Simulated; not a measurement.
# Bi2Ag2Cs4Br11Cl, a composed functional: a self-consistent calculation at fixed positions

Program: an electronic-structure code (development build), plane waves with its own PAW datasets. The cell is a crystal's, with a point defect. It was generated, and needn't be a real material.

## Input

Lengths are in Å, energies in eV and positions fractional. Keys for the starting density, mixing and convergence are left out.

```yaml
crystal:
  lattice:
    - [-5.744997, -0.082555, 5.769258]
    - [5.252953, -0.08378, 5.277213]
    - [-0.001225, 11.546356, -0.166335]
  atoms:
    - { symbol: Bi, position: [0.978682, 0.974322, 0.991376] }
    - { symbol: Bi, position: [0.489339, 0.500521, 0.495141] }
    - { symbol: Ag, position: [0.00996, 0.014603, 0.507312] }
    - { symbol: Ag, position: [0.470712, 0.508279, 0.006834] }
    - { symbol: Cs, position: [0.029583, 0.504796, 0.253505] }
    - { symbol: Cs, position: [0.499951, 0.98113, 0.773557] }
    - { symbol: Cs, position: [0.986899, 0.529542, 0.743673] }
    - { symbol: Cs, position: [0.510065, 0.992832, 0.252582] }
    - { symbol: Br, position: [0.000575, 0.016008, 0.255503] }
    - { symbol: Br, position: [0.49766, 0.520814, 0.759234] }
    - { symbol: Br, position: [0.26331, 0.765451, 0.986041] }
    - { symbol: Br, position: [0.753051, 0.216631, 0.498283] }
    - { symbol: Cl, position: [0.996908, 0.984014, 0.749691] }
    - { symbol: Br, position: [0.493208, 0.489771, 0.231588] }
    - { symbol: Br, position: [0.242811, 0.761358, 0.482041] }
    - { symbol: Br, position: [0.798219, 0.24646, 0.007857] }
    - { symbol: Br, position: [0.223458, 0.227373, 0.973456] }
    - { symbol: Br, position: [0.742783, 0.751098, 0.509835] }
    - { symbol: Br, position: [0.22494, 0.256147, 0.498507] }
    - { symbol: Br, position: [0.740688, 0.754983, 0.990827] }
kpoints:
  mp_grid: { grid: [3, 3, 2], shift: [0.5, 0.0, 0.5] }
magnetization:
  spin_polarized: false
scf:
  occupations: { method: methfessel_paxton, width: 0.2077 }
  lower_state_search: "off"
hamiltonian:
  pseudopotentials: { kind: paw }
  xc: { exchange: r2scan, correlation: pbesol }
basis:
  ecutwfc: 500
```

## Result

- Free energy: -94762.5784 eV per cell, -4738.1289 eV per atom (its zero depends on the PAW datasets)
- Energy extrapolated to zero smearing: -94762.5784 eV per cell
- Valence electrons: 188
- k-points at the start of the run: 9
- Spin: not polarised

Electrons near each atom are the smooth valence density's integral over a sphere (radii in Å: Bi 1.40, Ag 1.40, Cs 1.40, Br 1.40, Cl 1.28). The spheres may overlap, only waves up to 11 Å⁻¹ are summed, and the values aren't ionic charges.

| Atom | Electrons |
|---|---|
| Bi 1 | 12.73 |
| Bi 2 | 12.50 |
| Ag 3 | 18.00 |
| Ag 4 | 17.95 |
| Cs 5 | 6.68 |
| Cs 6 | 6.69 |
| Cs 7 | 6.68 |
| Cs 8 | 6.68 |
| Br 9 | 6.11 |
| Br 10 | 6.10 |
| Br 11 | 6.22 |
| Br 12 | 6.15 |
| Cl 13 | 6.23 |
| Br 14 | 6.14 |
| Br 15 | 6.15 |
| Br 16 | 6.22 |
| Br 17 | 6.17 |
| Br 18 | 6.13 |
| Br 19 | 6.19 |
| Br 20 | 6.23 |

Long-wave Fourier components of the smooth valence density, as its integral over the cell times exp(-iG·r), in electrons:

| h k l | d, Å | Re | Im |
|---|---|---|---|
| 0 0 1 | 11.543 | 1.40 | 1.71 |
| 1 0 0 | 8.140 | 3.42 | -4.22 |
| 0 1 0 | 7.445 | 3.45 | 4.66 |
| 1 0 -1 | 6.717 | -9.23 | -2.81 |
| 1 0 1 | 6.590 | -12.2 | 2.86 |
| 0 1 -1 | 6.318 | -5.19 | 1.56 |
| 0 1 1 | 6.196 | -12.9 | 7.38 |
| 0 0 2 | 5.771 | 53.7 | 4.34 |
| 1 1 0 | 5.505 | 53.3 | 0.92 |
| 1 -1 0 | 5.483 | 54.3 | 10.6 |
| 1 1 -1 | 5.027 | -1.69 | 4.17 |
| 1 -1 1 | 4.957 | 2.68 | 5.41 |
| 1 -1 -1 | 4.948 | -2.55 | -0.07 |
| 1 1 1 | 4.913 | 1.70 | 1.78 |

This state isn't known to be the ground state.
